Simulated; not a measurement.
# P2Ce2, PBEsol +U with spin-orbit coupling: a self-consistent calculation at fixed positions

Program: an electronic-structure code (development build), plane waves with its own PAW datasets. The cell is a known structure type with other elements put in, at an estimated volume. It was generated, and needn't be a real material.

## Input

Lengths are in Å, energies in eV and positions fractional. Keys for the starting density, mixing and convergence are left out.

```yaml
crystal:
  lattice:
    - [2.941945, 5.88389, 2.941945]
    - [2.941945, 0.0, 2.941945]
    - [-2.941945, 0.0, 2.941945]
  atoms:
    - { symbol: P, position: [0.0, 0.0, 0.0] }
    - { symbol: P, position: [0.5, 0.0, 0.5] }
    - { symbol: Ce, position: [0.0, 0.5, 0.5], spin: 1, spin_axis: [0.77052, 0.58372, 0.25606] }
    - { symbol: Ce, position: [0.5, 0.5, 0.0], spin: 1, spin_axis: [0.77052, 0.58372, 0.25606] }
kpoints:
  mp_grid: { grid: [3, 5, 4], shift: [0.0, 0.5, 0.0] }
magnetization:
  noncollinear: true
  spin_orbit: true
scf:
  occupations: { method: gaussian, width: 0.0124 }
hamiltonian:
  pseudopotentials: { kind: paw_fr }
  xc: pbesol
  hubbard:
    projectors: all-electron-ortho-atomic
    sites: [{ species: Ce, l: f, u_eff: 7.42 }]
basis:
  ecutwfc: 420
```

## Result

- Free energy: -14465.4335 eV per cell, -3616.3584 eV per atom (its zero depends on the PAW datasets)
- Energy extrapolated to zero smearing: -14465.4335 eV per cell
- Valence electrons: 34
- k-points at the start of the run: 60 (the crystal's symmetry wasn't imposed)
- Spin: spinor wavefunctions
- Total spin moment of the cell: about (-0.1, 0.0, 0.0) μB

Electrons near each atom are the smooth valence density's integral over a sphere (radii in Å: P 1.39, Ce 1.40). The spheres may overlap, only waves up to 11 Å⁻¹ are summed, and the values aren't ionic charges. The spin moments are the program's own, under a smooth weight round each atom that overlaps its neighbours', so an atom can show some of a neighbour's spin and they needn't add up to the total.

| Atom | Electrons | Spin moment (x, y, z), μB |
|---|---|---|
| P 1 | 4.56 | 0.00, 0.00, 0.00 |
| P 2 | 4.56 | 0.00, 0.00, 0.00 |
| Ce 3 | 9.31 | -0.08, 0.01, 0.00 |
| Ce 4 | 9.31 | -0.05, 0.01, 0.00 |

Eigenvalues of the Hubbard occupation matrices (spin and orbital together):

- Ce 3 4f: 0.00 0.00 0.00 0.00 0.00 0.00 0.00 0.01 0.01 0.01 0.01 0.01 0.01 0.99
- Ce 4 4f: 0.00 0.00 0.00 0.00 0.00 0.00 0.00 0.01 0.01 0.01 0.01 0.01 0.01 0.99

Long-wave Fourier components of the smooth valence density, as its integral over the cell times exp(-iG·r), in electrons:

| h k l | d, Å | Re | Im |
|---|---|---|---|
| 1 0 1 | 3.397 | -6.37 | 0.00 |
| 0 1 0 | 3.397 | -6.37 | 0.00 |
| 1 0 -1 | 3.397 | -6.37 | 0.00 |
| 2 1 0 | 3.397 | -6.37 | 0.00 |
| 1 1 1 | 2.942 | 12.3 | 0.00 |
| 1 1 -1 | 2.942 | 12.4 | 0.00 |
| 2 0 0 | 2.942 | 12.3 | 0.00 |
| 0 0 2 | 2.080 | 4.44 | 0.00 |
| 3 1 1 | 2.080 | 4.47 | 0.00 |
| 1 -1 1 | 2.080 | 4.45 | 0.00 |
| 1 -1 -1 | 2.080 | 4.46 | 0.00 |
| 2 2 0 | 2.080 | 4.48 | 0.00 |
| 3 1 -1 | 2.080 | 4.46 | 0.00 |
| 0 1 2 | 1.774 | -1.58 | 0.00 |

This state isn't known to be the ground state. An open f shell has many self-consistent states, and a run often ends in a higher one.
